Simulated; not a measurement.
# GaAg2, revPBE: a self-consistent calculation at fixed positions

Program: an electronic-structure code (development build), plane waves with its own PAW datasets. The cell is a known structure type with other elements put in, at an estimated volume. It was generated, and needn't be a real material.

## Input

Lengths are in Å, energies in eV and positions fractional. Keys for the starting density, mixing and convergence are left out.

```yaml
crystal:
  lattice:
    - [0.0, 3.493526, 0.0]
    - [3.493526, 0.0, 0.0]
    - [1.746763, 1.746763, -4.361669]
  atoms:
    - { symbol: Ga, position: [0.0, 0.0, 0.0] }
    - { symbol: Ag, position: [0.333, 0.333, 0.334] }
    - { symbol: Ag, position: [0.667, 0.667, 0.666] }
kpoints:
  mp_grid: { grid: [6, 6, 4], shift: [0.0, 0.0, 0.5] }
magnetization:
  spin_polarized: false
scf:
  occupations: { method: fermi_dirac }
  lower_state_search: "off"
hamiltonian:
  pseudopotentials: { kind: paw }
  xc: revpbe
basis:
  ecutwfc: 420
```

## Result

- Free energy: -18979.4965 eV per cell, -6326.4988 eV per atom (its zero depends on the PAW datasets)
- Energy extrapolated to zero smearing: -18979.4814 eV per cell
- Valence electrons: 51
- k-points at the start of the run: 42
- Spin: not polarised

Electrons near each atom are the smooth valence density's integral over a sphere (radii in Å: Ga 1.40, Ag 1.40). The spheres may overlap, only waves up to 11 Å⁻¹ are summed, and the values aren't ionic charges.

| Atom | Electrons |
|---|---|
| Ga 1 | 11.90 |
| Ag 2 | 18.01 |
| Ag 3 | 18.01 |

Long-wave Fourier components of the smooth valence density, as its integral over the cell times exp(-iG·r), in electrons:

| h k l | d, Å | Re | Im |
|---|---|---|---|
| 0 0 1 | 4.362 | -4.89 | 0.00 |
| 0 1 0 | 3.243 | -3.84 | 0.00 |
| 0 1 1 | 3.243 | -3.84 | 0.00 |
| 1 0 0 | 3.243 | -3.84 | 0.00 |
| 1 0 1 | 3.243 | -3.84 | 0.00 |
| 1 1 1 | 2.470 | 29.4 | 0.00 |
| 1 -1 0 | 2.470 | 29.4 | 0.00 |
| 0 1 2 | 2.235 | 26.7 | 0.00 |
| 0 1 -1 | 2.235 | 26.7 | 0.00 |
| 1 0 2 | 2.235 | 26.7 | 0.00 |
| 1 0 -1 | 2.235 | 26.7 | 0.00 |
| 0 0 2 | 2.181 | -1.85 | 0.00 |
| 1 1 0 | 2.150 | -1.93 | 0.00 |
| 1 1 2 | 2.150 | -1.93 | 0.00 |

This state isn't known to be the ground state.
